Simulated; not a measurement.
# Co2F4, PBE +U: a self-consistent calculation at fixed positions

Program: an electronic-structure code (development build), plane waves with its own PAW datasets. The cell is a known structure type with other elements put in, at an estimated volume. It was generated, and needn't be a real material.

## Input

Lengths are in Å, energies in eV and positions fractional. Keys for the starting density, mixing and convergence are left out.

```yaml
crystal:
  lattice:
    - [4.77327556, 0.0, 0.0]
    - [0.0, 4.77327556, 0.0]
    - [0.0, 0.0, 3.13772069]
  atoms:
    - { symbol: Co, position: [0.0, 0.0, 0.0], spin: 3.0 }
    - { symbol: Co, position: [0.5, 0.5, 0.5], spin: -3.0 }
    - { symbol: F, position: [0.304, 0.304, 0.0] }
    - { symbol: F, position: [0.696, 0.696, 0.0] }
    - { symbol: F, position: [0.804, 0.196, 0.5] }
    - { symbol: F, position: [0.196, 0.804, 0.5] }
kpoints:
  mp_grid: { grid: [4, 4, 6], shift: [0.5, 0.5, 0.0] }
magnetization:
  spin_polarized: true
scf:
  occupations: { method: fermi_dirac }
hamiltonian:
  pseudopotentials: { kind: paw }
  xc: pbe
  hubbard:
    projectors: all-electron-ortho-atomic
    sites: [{ species: Co, l: d, u_eff: 6.09 }]
basis:
  ecutwfc: 420
```

## Result

- Free energy: -13483.5526 eV per cell, -2247.2588 eV per atom (its zero depends on the PAW datasets)
- Energy extrapolated to zero smearing: -13483.5526 eV per cell
- Valence electrons: 62
- k-points at the start of the run: 24
- Spin: collinear
- Total spin moment of the cell: about 0.0 μB

Electrons near each atom are the smooth valence density's integral over a sphere (radii in Å: Co 1.39, F 0.96). The spheres may overlap, only waves up to 11 Å⁻¹ are summed, and the values aren't ionic charges. The spin moments are the program's own, from other spheres that don't overlap.

| Atom | Electrons | Spin moment, μB |
|---|---|---|
| Co 1 | 16.36 | 2.65 |
| Co 2 | 16.36 | -2.65 |
| F 3 | 6.76 | -0.02 |
| F 4 | 6.76 | -0.02 |
| F 5 | 6.76 | 0.02 |
| F 6 | 6.76 | 0.02 |

Long-wave Fourier components of the smooth valence density, as its integral over the cell times exp(-iG·r), in electrons:

| h k l | d, Å | Re | Im |
|---|---|---|---|
| 1 1 0 | 3.375 | 28.6 | 0.00 |
| 1 -1 0 | 3.375 | 28.6 | 0.00 |
| 0 1 1 | 2.622 | 16.3 | 0.00 |
| 0 1 -1 | 2.622 | 16.3 | 0.00 |
| 1 0 1 | 2.622 | 16.3 | 0.00 |
| 1 0 -1 | 2.622 | 16.3 | 0.00 |
| 0 2 0 | 2.387 | 7.23 | 0.00 |
| 2 0 0 | 2.387 | 7.23 | 0.00 |
| 1 1 1 | 2.298 | -16.2 | 0.00 |
| 1 1 -1 | 2.298 | -16.2 | 0.00 |
| 1 -1 1 | 2.298 | 16.2 | 0.00 |
| 1 -1 -1 | 2.298 | 16.2 | 0.00 |
| 1 2 0 | 2.135 | 10.1 | 0.00 |
| 1 -2 0 | 2.135 | -10.1 | 0.00 |

This state isn't known to be the ground state.
